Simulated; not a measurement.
# Mn8P8Li8, PBE +U: a self-consistent calculation at fixed positions

Program: an electronic-structure code (development build), plane waves with its own PAW datasets. The cell is strained, with displaced atoms. It was generated, and needn't be a real material.

## Input

Lengths are in Å, energies in eV and positions fractional. Keys for the starting density, mixing and convergence are left out.

```yaml
crystal:
  lattice:
    - [8.181759, 4.098784, -0.000334]
    - [0.008567, 8.180435, 0.00511]
    - [-0.002082, 0.003682, 5.894309]
  atoms:
    - { symbol: Mn, position: [0.993211, 0.996628, 0.018163], spin: 4.5 }
    - { symbol: Mn, position: [0.975044, 0.5121, 0.010595], spin: -4.5 }
    - { symbol: Mn, position: [0.500873, 0.25586, 0.99539], spin: 4.5 }
    - { symbol: Mn, position: [0.500093, 0.74357, 0.999328], spin: -4.5 }
    - { symbol: Mn, position: [0.242073, 0.122978, 0.009597], spin: 4.5 }
    - { symbol: Mn, position: [0.245376, 0.635322, 0.980771], spin: -4.5 }
    - { symbol: Mn, position: [0.758104, 0.367261, 0.006505], spin: 4.5 }
    - { symbol: Mn, position: [0.741206, 0.876895, 0.993955], spin: -4.5 }
    - { symbol: P, position: [0.999113, 0.252838, 0.768784], spin: 0.0 }
    - { symbol: P, position: [0.998064, 0.753641, 0.744979], spin: 0.0 }
    - { symbol: P, position: [0.499946, 0.983935, 0.777663], spin: 0.0 }
    - { symbol: P, position: [0.510246, 0.489859, 0.755179], spin: 0.0 }
    - { symbol: P, position: [0.256324, 0.35796, 0.242102], spin: 0.0 }
    - { symbol: P, position: [0.248184, 0.872444, 0.232306], spin: 0.0 }
    - { symbol: P, position: [0.751187, 0.12906, 0.228241], spin: 0.0 }
    - { symbol: P, position: [0.752495, 0.621621, 0.223674], spin: 0.0 }
    - { symbol: Li, position: [0.992389, 0.006043, 0.507349], spin: 0.0 }
    - { symbol: Li, position: [0.995928, 0.494967, 0.501166], spin: 0.0 }
    - { symbol: Li, position: [0.490932, 0.244183, 0.496152], spin: 0.0 }
    - { symbol: Li, position: [0.509292, 0.748208, 0.501954], spin: 0.0 }
    - { symbol: Li, position: [0.241606, 0.13146, 0.486915], spin: 0.0 }
    - { symbol: Li, position: [0.255133, 0.622022, 0.486463], spin: 0.0 }
    - { symbol: Li, position: [0.752827, 0.367337, 0.487078], spin: 0.0 }
    - { symbol: Li, position: [0.755488, 0.872246, 0.494736], spin: 0.0 }
kpoints:
  mp_grid: { grid: [3, 3, 3], shift: [0.5, 0.0, 0.5] }
magnetization:
  spin_polarized: true
scf:
  occupations: { method: cold, width: 0.0472 }
hamiltonian:
  pseudopotentials: { kind: paw }
  xc: pbe
  hubbard:
    projectors: all-electron-ortho-atomic
    sites: [{ species: Mn, l: d, u_eff: 2.36 }]
basis:
  ecutwfc: 420
```

## Result

- Free energy: -38878.0430 eV per cell, -1619.9185 eV per atom (its zero depends on the PAW datasets)
- Energy extrapolated to zero smearing: -38878.0430 eV per cell
- Valence electrons: 184
- k-points at the start of the run: 14
- Spin: collinear
- Total spin moment of the cell: about 0.0 μB

Electrons near each atom are the smooth valence density's integral over a sphere (radii in Å: Mn 1.40, P 1.39, Li 1.40). The spheres may overlap, only waves up to 11 Å⁻¹ are summed, and the values aren't ionic charges. The spin moments are the program's own, from other spheres that don't overlap.

| Atom | Electrons | Spin moment, μB |
|---|---|---|
| Mn 1 | 14.32 | -3.82 |
| Mn 2 | 14.35 | -3.72 |
| Mn 3 | 14.25 | -3.93 |
| Mn 4 | 14.34 | -3.83 |
| Mn 5 | 14.31 | 3.89 |
| Mn 6 | 14.17 | 4.00 |
| Mn 7 | 14.41 | 3.78 |
| Mn 8 | 14.32 | 3.83 |
| P 9 | 4.74 | 0.00 |
| P 10 | 4.68 | 0.00 |
| P 11 | 4.78 | 0.00 |
| P 12 | 4.72 | 0.00 |
| P 13 | 4.68 | 0.00 |
| P 14 | 4.78 | 0.00 |
| P 15 | 4.83 | 0.00 |
| P 16 | 4.92 | 0.00 |
| Li 17 | 2.84 | 0.01 |
| Li 18 | 2.82 | 0.01 |
| Li 19 | 2.81 | 0.01 |
| Li 20 | 2.80 | 0.01 |
| Li 21 | 2.85 | -0.01 |
| Li 22 | 2.79 | -0.01 |
| Li 23 | 2.85 | -0.02 |
| Li 24 | 2.80 | -0.01 |

Long-wave Fourier components of the smooth valence density, as its integral over the cell times exp(-iG·r), in electrons:

| h k l | d, Å | Re | Im |
|---|---|---|---|
| 1 0 0 | 8.178 | 1.07 | 3.43 |
| 1 1 0 | 7.322 | 1.48 | -2.43 |
| 0 1 0 | 7.310 | 0.52 | 0.89 |
| 0 0 1 | 5.894 | 89.6 | -1.75 |
| 1 0 -1 | 4.783 | -0.40 | 5.57 |
| 1 0 1 | 4.780 | 0.58 | 0.49 |
| 1 1 1 | 4.593 | -1.15 | -1.92 |
| 0 1 1 | 4.592 | -1.78 | -0.10 |
| 1 1 -1 | 4.590 | 3.63 | -2.69 |
| 0 1 -1 | 4.585 | 3.48 | 2.78 |
| 2 1 0 | 4.541 | -0.04 | -3.49 |
| 1 -1 0 | 4.532 | -0.05 | -1.79 |
| 1 2 0 | 4.090 | 0.01 | 0.64 |
| 2 0 0 | 4.089 | -0.47 | 3.11 |

This state isn't known to be the ground state.
